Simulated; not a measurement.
# Li4H4Rh, a composed functional: a self-consistent calculation at fixed positions

Program: an electronic-structure code (development build), plane waves with its own PAW datasets. The cell is strained, with displaced atoms. It was generated, and needn't be a real material.

## Input

Lengths are in Å, energies in eV and positions fractional. Keys for the starting density, mixing and convergence are left out.

```yaml
crystal:
  lattice:
    - [0.015164, 0.015096, 4.257671]
    - [3.227886, -3.117948, 2.128888]
    - [3.153803, 3.059028, -2.105521]
  atoms:
    - { symbol: Li, position: [0.207078, 0.183664, 0.611815] }
    - { symbol: Li, position: [0.39475, 0.394804, 0.185814] }
    - { symbol: Li, position: [0.793549, 0.818819, 0.396064] }
    - { symbol: Li, position: [0.615386, 0.61, 0.817746] }
    - { symbol: H, position: [0.297108, 0.774764, 0.369058] }
    - { symbol: H, position: [0.073362, 0.645021, 0.766703] }
    - { symbol: H, position: [0.698393, 0.22473, 0.650243] }
    - { symbol: H, position: [0.941761, 0.350864, 0.229618] }
    - { symbol: Rh, position: [0.995693, 0.998031, 0.002608] }
kpoints:
  mp_grid: { grid: [5, 4, 4], shift: [0.0, 0.0, 0.0] }
magnetization:
  spin_polarized: false
scf:
  occupations: { method: tetrahedron }
  lower_state_search: "off"
hamiltonian:
  pseudopotentials: { kind: paw }
  xc: { exchange: { pbe: 0.18, b88: 0.82 }, correlation: pbe }
basis:
  ecutwfc: 420
```

## Result

- Free energy: -7303.6617 eV per cell, -811.5180 eV per atom (its zero depends on the PAW datasets)
- Valence electrons: 33
- k-points at the start of the run: 42
- Spin: not polarised

Electrons near each atom are the smooth valence density's integral over a sphere (radii in Å: Li 1.40, H 0.66, Rh 1.40). The spheres may overlap, only waves up to 11 Å⁻¹ are summed, and the values aren't ionic charges.

| Atom | Electrons |
|---|---|
| Li 1 | 2.84 |
| Li 2 | 2.80 |
| Li 3 | 2.85 |
| Li 4 | 2.81 |
| H 5 | 0.65 |
| H 6 | 0.65 |
| H 7 | 0.66 |
| H 8 | 0.65 |
| Rh 9 | 16.23 |

Long-wave Fourier components of the smooth valence density, as its integral over the cell times exp(-iG·r), in electrons:

| h k l | d, Å | Re | Im |
|---|---|---|---|
| 0 1 0 | 4.486 | 11.4 | 0.20 |
| 0 0 1 | 4.402 | 11.1 | -0.09 |
| 1 1 0 | 3.554 | 10.8 | 0.52 |
| 1 0 -1 | 3.530 | 10.8 | 0.57 |
| 1 0 0 | 3.520 | 10.9 | 0.35 |
| 1 1 -1 | 3.496 | 10.6 | 0.71 |
| 0 1 1 | 3.190 | 8.56 | -0.08 |
| 0 1 -1 | 3.096 | 8.43 | 0.17 |
| 1 2 0 | 2.376 | 6.79 | 0.41 |
| 1 -1 -1 | 2.369 | 6.64 | 0.25 |
| 1 1 1 | 2.359 | 12.6 | -0.04 |
| 1 -1 0 | 2.347 | 12.7 | 0.14 |
| 1 2 -1 | 2.339 | 12.6 | 0.36 |
| 1 0 -2 | 2.337 | 12.6 | 0.56 |

This state isn't known to be the ground state.
